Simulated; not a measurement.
# SH2, BLYP: a self-consistent calculation at fixed positions

Program: an electronic-structure code (development build), plane waves with its own PAW datasets. The system is an isolated atom, molecule or cluster in a periodic box.

## Input

Lengths are in Å, energies in eV and positions fractional. Keys for the starting density, mixing and convergence are left out.

```yaml
crystal:
  lattice:
    - [8.167195, 0.0, 0.0]
    - [0.0, 9.774438, 0.0]
    - [0.0, 0.0, 9.063966]
  atoms:
    - { symbol: S, position: [0.491672739, 0.470884709, 0.435429674] }
    - { symbol: H, position: [0.51675948, 0.596220289, 0.488955064] }
    - { symbol: H, position: [0.48324052, 0.403779711, 0.564570326] }
kpoints:
  mp_grid: { grid: [1, 1, 1], shift: [0.0, 0.0, 0.0] }
magnetization:
  spin_polarized: false
scf:
  occupations: { method: fermi_dirac }
  lower_state_search: "off"
hamiltonian:
  pseudopotentials: { kind: paw }
  xc: blyp
basis:
  ecutwfc: 420
```

## Result

- Free energy: -938.7921 eV per cell, -312.9307 eV per atom (its zero depends on the PAW datasets)
- Energy extrapolated to zero smearing: -938.7921 eV per cell
- Valence electrons: 8
- k-points at the start of the run: 1
- Spin: not polarised

Electrons near each atom are the smooth valence density's integral over a sphere (radii in Å: S 1.32, H 0.66). The spheres may overlap, only waves up to 11 Å⁻¹ are summed, and the values aren't ionic charges.

| Atom | Electrons |
|---|---|
| S 1 | 5.61 |
| H 2 | 0.77 |
| H 3 | 0.76 |

Long-wave Fourier components of the smooth valence density, as its integral over the cell times exp(-iG·r), in electrons:

| h k l | d, Å | Re | Im |
|---|---|---|---|
| 0 1 0 | 9.774 | -7.08 | -1.05 |
| 0 0 1 | 9.064 | -6.83 | -1.95 |
| 1 0 0 | 8.167 | -7.08 | -0.28 |
| 0 1 1 | 6.646 | 5.85 | 2.63 |
| 0 1 -1 | 6.646 | 6.22 | -0.97 |
| 1 1 0 | 6.267 | 6.16 | 1.18 |
| 1 -1 0 | 6.267 | 6.38 | -0.65 |
| 1 0 1 | 6.067 | 6.01 | 1.92 |
| 1 0 -1 | 6.067 | 6.13 | -1.45 |
| 1 1 1 | 5.155 | -5.05 | -2.51 |
| 1 1 -1 | 5.155 | -5.48 | 0.63 |
| 1 -1 1 | 5.155 | -5.55 | -1.04 |
| 1 -1 -1 | 5.155 | -5.38 | 2.06 |
| 0 2 0 | 4.887 | 4.84 | 1.63 |

This state isn't known to be the ground state.
